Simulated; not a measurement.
# LaSi2Co2, PBEsol: a self-consistent calculation at fixed positions

Program: an electronic-structure code (development build), plane waves with its own PAW datasets. The cell is strained, with displaced atoms. It was generated, and needn't be a real material.

## Input

Lengths are in Å, energies in eV and positions fractional. Keys for the starting density, mixing and convergence are left out.

```yaml
crystal:
  lattice:
    - [-0.051145, 4.145574, 0.063711]
    - [4.002898, -0.051145, 0.084126]
    - [1.870352, 1.967298, -5.040407]
  atoms:
    - { symbol: La, position: [0.981822, 0.010795, 0.995874] }
    - { symbol: Si, position: [0.414463, 0.359112, 0.25872] }
    - { symbol: Si, position: [0.688839, 0.608179, 0.731941] }
    - { symbol: Co, position: [0.71879, 0.198751, 0.538414] }
    - { symbol: Co, position: [0.210223, 0.754076, 0.501723] }
kpoints:
  mp_grid: { grid: [5, 5, 4], shift: [0.5, 0.5, 0.0] }
magnetization:
  spin_polarized: false
scf:
  occupations: { method: fermi_dirac, width: 0.1488 }
  lower_state_search: "off"
hamiltonian:
  pseudopotentials: { kind: paw }
  xc: pbesol
basis:
  ecutwfc: 420
```

## Result

- Free energy: -17593.0314 eV per cell, -3518.6063 eV per atom (its zero depends on the PAW datasets)
- Energy extrapolated to zero smearing: -17592.8790 eV per cell
- Valence electrons: 53
- k-points at the start of the run: 51
- Spin: not polarised

Electrons near each atom are the smooth valence density's integral over a sphere (radii in Å: La 1.40, Si 1.40, Co 1.39). The spheres may overlap, only waves up to 11 Å⁻¹ are summed, and the values aren't ionic charges.

| Atom | Electrons |
|---|---|
| La 1 | 8.30 |
| Si 2 | 3.49 |
| Si 3 | 3.91 |
| Co 4 | 16.91 |
| Co 5 | 16.90 |

Long-wave Fourier components of the smooth valence density, as its integral over the cell times exp(-iG·r), in electrons:

| h k l | d, Å | Re | Im |
|---|---|---|---|
| 0 0 1 | 5.109 | -22.9 | 4.00 |
| 1 0 0 | 3.883 | 4.19 | 1.67 |
| 1 0 1 | 3.798 | -0.83 | 1.18 |
| 0 1 0 | 3.779 | 7.88 | 0.07 |
| 0 1 1 | 3.672 | 1.64 | -0.57 |
| 1 -1 0 | 2.916 | -18.8 | -2.06 |
| 1 1 1 | 2.841 | -18.4 | -6.11 |
| 1 0 -1 | 2.673 | 6.25 | 0.56 |
| 0 1 -1 | 2.649 | -2.25 | -2.04 |
| 1 0 2 | 2.591 | 9.80 | 0.03 |
| 0 0 2 | 2.554 | 23.2 | -5.52 |
| 1 -1 1 | 2.542 | 24.5 | -0.49 |
| 0 1 2 | 2.541 | 2.49 | 0.25 |
| 1 1 0 | 2.539 | 23.8 | 8.39 |

This state isn't known to be the ground state.
